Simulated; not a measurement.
# Sn3Yb, LDA: a self-consistent calculation at fixed positions

Program: an electronic-structure code (development build), plane waves with its own PAW datasets. The cell matches entry 1541075 of the Crystallography Open Database, at 0.969 times its volume per atom.

## Input

Lengths are in Å, energies in eV and positions fractional. Keys for the starting density, mixing and convergence are left out.

```yaml
crystal:
  lattice:
    - [4.63407648, 0.0, 0.0]
    - [0.0, 4.63407648, 0.0]
    - [0.0, 0.0, 4.63407648]
  atoms:
    - { symbol: Sn, position: [0.0, 0.5, 0.5] }
    - { symbol: Sn, position: [0.5, 0.0, 0.5] }
    - { symbol: Sn, position: [0.5, 0.5, 0.0] }
    - { symbol: Yb, position: [0.0, 0.0, 0.0] }
kpoints:
  mp_grid: { grid: [4, 4, 4], shift: [0.0, 0.0, 0.0] }
magnetization:
  spin_polarized: false
scf:
  occupations: { method: tetrahedron }
  lower_state_search: "off"
hamiltonian:
  pseudopotentials: { kind: paw }
  xc: lda
basis:
  ecutwfc: 420
```

## Result

- Free energy: -31201.2505 eV per cell, -7800.3126 eV per atom (its zero depends on the PAW datasets)
- Valence electrons: 66
- k-points at the start of the run: 10
- Spin: not polarised

Electrons near each atom are the smooth valence density's integral over a sphere (radii in Å: Sn 1.40, Yb 1.40). The spheres may overlap, only waves up to 11 Å⁻¹ are summed, and the values aren't ionic charges.

| Atom | Electrons |
|---|---|
| Sn 1 | 12.27 |
| Sn 2 | 12.27 |
| Sn 3 | 12.27 |
| Yb 4 | 22.11 |

Long-wave Fourier components of the smooth valence density, as its integral over the cell times exp(-iG·r), in electrons:

| h k l | d, Å | Re | Im |
|---|---|---|---|
| 0 0 1 | 4.634 | 9.15 | 0.00 |
| 0 1 0 | 4.634 | 9.15 | 0.00 |
| 1 0 0 | 4.634 | 9.15 | 0.00 |
| 0 1 1 | 3.277 | 8.45 | 0.00 |
| 0 1 -1 | 3.277 | 8.45 | 0.00 |
| 1 0 1 | 3.277 | 8.45 | 0.00 |
| 1 0 -1 | 3.277 | 8.45 | 0.00 |
| 1 1 0 | 3.277 | 8.45 | 0.00 |
| 1 -1 0 | 3.277 | 8.45 | 0.00 |
| 1 1 1 | 2.675 | 37.2 | 0.00 |
| 1 1 -1 | 2.675 | 37.2 | 0.00 |
| 1 -1 1 | 2.675 | 37.2 | 0.00 |
| 1 -1 -1 | 2.675 | 37.2 | 0.00 |
| 0 0 2 | 2.317 | 32.4 | 0.00 |

This state isn't known to be the ground state.
